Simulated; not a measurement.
# W2B4, PBE: a self-consistent calculation at fixed positions

Program: an electronic-structure code (development build), plane waves with its own PAW datasets. The cell is a known structure type with other elements put in, then strained and with its atoms displaced. It was generated, and needn't be a real material.

## Input

Lengths are in Å, energies in eV and positions fractional. Keys for the starting density, mixing and convergence are left out.

```yaml
crystal:
  lattice:
    - [2.987076, -0.000798, -0.019388]
    - [1.495272, -6.488043, -0.00082]
    - [0.018785, 0.003959, -2.879745]
  atoms:
    - { symbol: W, position: [0.984967, 0.157997, 0.771819] }
    - { symbol: W, position: [0.009687, 0.823567, 0.234942] }
    - { symbol: B, position: [0.269277, 0.367849, 0.287825] }
    - { symbol: B, position: [0.734225, 0.609127, 0.750245] }
    - { symbol: B, position: [0.495467, 0.073514, 0.21547] }
    - { symbol: B, position: [0.493306, 0.933302, 0.701475] }
kpoints:
  mp_grid: { grid: [6, 3, 6], shift: [0.5, 0.5, 0.5] }
magnetization:
  spin_polarized: false
scf:
  occupations: { method: fermi_dirac }
  lower_state_search: "off"
hamiltonian:
  pseudopotentials: { kind: paw }
  xc: pbe
basis:
  ecutwfc: 420
```

## Result

- Free energy: -21387.2627 eV per cell, -3564.5438 eV per atom (its zero depends on the PAW datasets)
- Energy extrapolated to zero smearing: -21387.2414 eV per cell
- Valence electrons: 40
- k-points at the start of the run: 54
- Spin: not polarised

Electrons near each atom are the smooth valence density's integral over a sphere (radii in Å: W 1.40, B 1.15). The spheres may overlap, only waves up to 11 Å⁻¹ are summed, and the values aren't ionic charges.

| Atom | Electrons |
|---|---|
| W 1 | 13.75 |
| W 2 | 13.48 |
| B 3 | 2.60 |
| B 4 | 2.52 |
| B 5 | 4.35 |
| B 6 | 4.35 |

Long-wave Fourier components of the smooth valence density, as its integral over the cell times exp(-iG·r), in electrons:

| h k l | d, Å | Re | Im |
|---|---|---|---|
| 0 1 0 | 6.488 | 12.9 | 0.33 |
| 0 2 0 | 3.244 | -5.75 | -1.00 |
| 1 1 0 | 2.911 | 3.94 | 0.46 |
| 1 0 0 | 2.910 | 11.3 | 0.14 |
| 0 0 1 | 2.880 | 1.25 | -0.02 |
| 0 1 -1 | 2.635 | -7.68 | -0.79 |
| 0 1 1 | 2.629 | 9.27 | 0.23 |
| 1 2 0 | 2.458 | -4.65 | -0.46 |
| 1 -1 0 | 2.457 | 4.45 | -0.42 |
| 0 3 0 | 2.163 | -7.77 | -1.44 |
| 0 2 -1 | 2.156 | -8.27 | -1.83 |
| 0 2 1 | 2.151 | 7.18 | 0.38 |
| 1 0 1 | 2.061 | -0.41 | 0.18 |
| 1 1 1 | 2.060 | 8.75 | 0.54 |

This state isn't known to be the ground state.
